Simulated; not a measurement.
# Cs2Tm2Zn2Ho6, r2SCAN: a self-consistent calculation at fixed positions

Program: an electronic-structure code (development build), plane waves with its own PAW datasets. The cell is a known structure type with other elements put in, at an estimated volume. It was generated, and needn't be a real material.

## Input

Lengths are in Å, energies in eV and positions fractional. Keys for the starting density, mixing and convergence are left out.

```yaml
crystal:
  lattice:
    - [4.200421, 0.0, 0.0]
    - [2.10021, -8.074053, 0.0]
    - [0.0, 0.0, -11.127139]
  atoms:
    - { symbol: Cs, position: [0.74493, 0.51014, 0.75] }
    - { symbol: Cs, position: [0.25507, 0.48986, 0.25] }
    - { symbol: Tm, position: [0.0, 0.0, 0.0] }
    - { symbol: Tm, position: [0.0, 0.0, 0.5] }
    - { symbol: Zn, position: [0.46039, 0.07922, 0.75] }
    - { symbol: Zn, position: [0.53961, 0.92078, 0.25] }
    - { symbol: Ho, position: [0.37837, 0.24326, 0.94548] }
    - { symbol: Ho, position: [0.62163, 0.75674, 0.44548] }
    - { symbol: Ho, position: [0.62163, 0.75674, 0.05452] }
    - { symbol: Ho, position: [0.37837, 0.24326, 0.55452] }
    - { symbol: Ho, position: [0.05891, 0.88218, 0.75] }
    - { symbol: Ho, position: [0.94109, 0.11782, 0.25] }
kpoints:
  mp_grid: { grid: [5, 3, 2], shift: [0.0, 0.0, 0.5] }
magnetization:
  spin_polarized: false
scf:
  occupations: { method: fermi_dirac, width: 0.0985 }
hamiltonian:
  pseudopotentials: { kind: paw }
  xc: r2scan
basis:
  ecutwfc: 500
```

## Result

- Free energy: -111827.2635 eV per cell, -9318.9386 eV per atom (its zero depends on the PAW datasets)
- Energy extrapolated to zero smearing: -111825.9054 eV per cell
- Valence electrons: 214
- k-points at the start of the run: 15 (the crystal's symmetry wasn't imposed)
- Spin: not polarised

Electrons near each atom are the smooth valence density's integral over a sphere (radii in Å: Cs 1.40, Tm 1.40, Zn 1.40, Ho 1.40). The spheres may overlap, only waves up to 11 Å⁻¹ are summed, and the values aren't ionic charges.

| Atom | Electrons |
|---|---|
| Cs 1 | 6.73 |
| Cs 2 | 6.73 |
| Tm 3 | 21.18 |
| Tm 4 | 21.18 |
| Zn 5 | 11.61 |
| Zn 6 | 11.61 |
| Ho 7 | 19.03 |
| Ho 8 | 19.03 |
| Ho 9 | 19.03 |
| Ho 10 | 19.03 |
| Ho 11 | 19.08 |
| Ho 12 | 19.08 |

Long-wave Fourier components of the smooth valence density, as its integral over the cell times exp(-iG·r), in electrons:

| h k l | d, Å | Re | Im |
|---|---|---|---|
| 0 1 0 | 8.074 | 80.4 | 0.00 |
| 0 1 1 | 6.535 | 9.65 | 0.00 |
| 0 1 -1 | 6.535 | -9.65 | 0.00 |
| 0 0 2 | 5.564 | 26.3 | 0.00 |
| 0 1 2 | 4.581 | 7.97 | 0.00 |
| 0 1 -2 | 4.581 | 7.99 | 0.00 |
| 1 0 0 | 4.065 | 0.94 | 0.00 |
| 1 1 0 | 4.065 | 0.94 | 0.00 |
| 0 2 0 | 4.037 | -4.67 | 0.00 |
| 1 0 1 | 3.818 | 21.7 | 0.00 |
| 1 0 -1 | 3.818 | -21.7 | 0.00 |
| 1 1 1 | 3.818 | -21.7 | 0.00 |
| 1 1 -1 | 3.818 | 21.7 | 0.00 |
| 0 2 1 | 3.795 | -11.9 | 0.00 |

This state isn't known to be the ground state.
